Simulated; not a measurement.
# AgNMn3, LDA: a self-consistent calculation at fixed positions

Program: an electronic-structure code (development build), plane waves with its own PAW datasets. The cell is strained, with displaced atoms. It was generated, and needn't be a real material.

## Input

Lengths are in Å, energies in eV and positions fractional. Keys for the starting density, mixing and convergence are left out.

```yaml
crystal:
  lattice:
    - [4.13243, 0.070164, 0.039953]
    - [0.070164, 4.19636, -0.022903]
    - [0.039953, -0.022903, 4.098368]
  atoms:
    - { symbol: Ag, position: [0.942278, 0.015786, 0.992623] }
    - { symbol: "N", position: [0.512235, 0.50619, 0.481013] }
    - { symbol: Mn, position: [0.991052, 0.460589, 0.528479] }
    - { symbol: Mn, position: [0.492685, 0.961422, 0.466814] }
    - { symbol: Mn, position: [0.533504, 0.486614, 0.994022] }
kpoints:
  mp_grid: { grid: [4, 4, 5], shift: [0.0, 0.5, 0.0] }
magnetization:
  spin_polarized: false
scf:
  occupations: { method: fermi_dirac }
  lower_state_search: "off"
hamiltonian:
  pseudopotentials: { kind: paw }
  xc: lda
basis:
  ecutwfc: 420
```

## Result

- Free energy: -19352.4887 eV per cell, -3870.4977 eV per atom (its zero depends on the PAW datasets)
- Energy extrapolated to zero smearing: -19352.3102 eV per cell
- Valence electrons: 69
- k-points at the start of the run: 40
- Spin: not polarised

Electrons near each atom are the smooth valence density's integral over a sphere (radii in Å: Ag 1.40, N 1.02, Mn 1.40). The spheres may overlap, only waves up to 11 Å⁻¹ are summed, and the values aren't ionic charges.

| Atom | Electrons |
|---|---|
| Ag 1 | 18.13 |
| N 2 | 4.89 |
| Mn 3 | 14.46 |
| Mn 4 | 14.50 |
| Mn 5 | 14.55 |

Long-wave Fourier components of the smooth valence density, as its integral over the cell times exp(-iG·r), in electrons:

| h k l | d, Å | Re | Im |
|---|---|---|---|
| 0 1 0 | 4.194 | -1.00 | -2.43 |
| 1 0 0 | 4.130 | -1.70 | 8.38 |
| 0 0 1 | 4.098 | -0.52 | 0.33 |
| 1 1 0 | 2.994 | 5.87 | -4.54 |
| 0 1 -1 | 2.948 | 4.33 | 1.08 |
| 1 0 1 | 2.938 | 4.25 | 10.7 |
| 0 1 1 | 2.914 | 6.41 | -5.41 |
| 1 -1 0 | 2.894 | 3.97 | 6.33 |
| 1 0 -1 | 2.881 | 5.08 | 1.64 |
| 1 1 1 | 2.424 | 32.7 | 7.75 |
| 1 1 -1 | 2.410 | 32.9 | 6.27 |
| 1 -1 1 | 2.389 | 31.8 | -0.55 |
| 1 -1 -1 | 2.340 | 31.3 | -1.87 |
| 0 2 0 | 2.097 | 32.4 | 6.79 |

This state isn't known to be the ground state.
